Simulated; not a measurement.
# Rh4S8P2Ni2Y, a composed functional: a self-consistent calculation at fixed positions

Program: an electronic-structure code (development build), plane waves with its own PAW datasets. The cell is a stack of two films. It was generated, and needn't be a real material.

## Input

Lengths are in Å, energies in eV and positions fractional. Keys for the starting density, mixing and convergence are left out.

```yaml
crystal:
  lattice:
    - [5.285118, 0.097392, -0.007953]
    - [0.097855, 5.574474, 0.034129]
    - [-0.013172, 0.05626, 9.152068]
  atoms:
    - { symbol: Rh, position: [0.872638, 0.076497, 0.277155] }
    - { symbol: Rh, position: [0.86564, 0.576814, 0.592907] }
    - { symbol: Rh, position: [0.377244, 0.077083, 0.595271] }
    - { symbol: Rh, position: [0.366078, 0.555968, 0.269895] }
    - { symbol: S, position: [0.283893, 0.465729, 0.520284] }
    - { symbol: S, position: [0.48171, 0.952669, 0.343734] }
    - { symbol: S, position: [0.992491, 0.689196, 0.201251] }
    - { symbol: S, position: [0.750043, 0.179852, 0.040804] }
    - { symbol: S, position: [0.490388, 0.684854, 0.041955] }
    - { symbol: S, position: [0.2379, 0.190887, 0.207651] }
    - { symbol: S, position: [0.757691, 0.437126, 0.349758] }
    - { symbol: S, position: [0.984317, 0.942239, 0.523] }
    - { symbol: P, position: [0.888898, 0.812642, 0.756954] }
    - { symbol: P, position: [0.505299, 0.821949, 0.8834] }
    - { symbol: Ni, position: [0.195557, 0.077395, 0.80303] }
    - { symbol: Ni, position: [0.18942, 0.555958, 0.820358] }
    - { symbol: "Y", position: [0.677217, 0.31241, 0.813835] }
kpoints:
  mp_grid: { grid: [4, 3, 2], shift: [0.0, 0.5, 0.0] }
magnetization:
  spin_polarized: false
scf:
  occupations: { method: gaussian, width: 0.1676 }
  lower_state_search: "off"
hamiltonian:
  pseudopotentials: { kind: paw }
  xc: { exchange: r2scan, correlation: pbe }
basis:
  ecutwfc: 500
```

## Result

- Free energy: -49970.8942 eV per cell, -2939.4644 eV per atom (its zero depends on the PAW datasets)
- Energy extrapolated to zero smearing: -49970.8340 eV per cell
- Valence electrons: 173
- k-points at the start of the run: 14
- Spin: not polarised

Electrons near each atom are the smooth valence density's integral over a sphere (radii in Å: Rh 1.40, S 1.32, P 1.39, Ni 1.38, Y 1.40). The spheres may overlap, only waves up to 11 Å⁻¹ are summed, and the values aren't ionic charges.

| Atom | Electrons |
|---|---|
| Rh 1 | 16.98 |
| Rh 2 | 16.88 |
| Rh 3 | 16.56 |
| Rh 4 | 16.91 |
| S 5 | 5.45 |
| S 6 | 5.59 |
| S 7 | 5.57 |
| S 8 | 5.61 |
| S 9 | 6.18 |
| S 10 | 5.72 |
| S 11 | 5.69 |
| S 12 | 5.65 |
| P 13 | 5.64 |
| P 14 | 5.89 |
| Ni 15 | 18.09 |
| Ni 16 | 17.70 |
| Y 17 | 9.22 |

Long-wave Fourier components of the smooth valence density, as its integral over the cell times exp(-iG·r), in electrons:

| h k l | d, Å | Re | Im |
|---|---|---|---|
| 0 0 1 | 9.152 | -14.3 | 14.1 |
| 0 1 0 | 5.571 | -1.84 | -4.75 |
| 1 0 0 | 5.283 | 6.40 | -20.3 |
| 0 1 1 | 4.785 | -0.09 | -0.30 |
| 0 1 -1 | 4.733 | -3.65 | -0.43 |
| 1 0 -1 | 4.582 | -21.9 | -12.2 |
| 0 0 2 | 4.576 | -40.7 | 10.2 |
| 1 0 1 | 4.569 | 15.8 | 2.29 |
| 1 1 0 | 3.904 | 2.61 | 3.20 |
| 1 -1 0 | 3.766 | -0.74 | -3.07 |
| 1 1 1 | 3.599 | 27.6 | -25.8 |
| 1 1 -1 | 3.583 | 7.99 | 30.0 |
| 0 1 2 | 3.558 | 3.38 | 3.63 |
| 0 1 -2 | 3.515 | -3.86 | 8.52 |

This state isn't known to be the ground state.
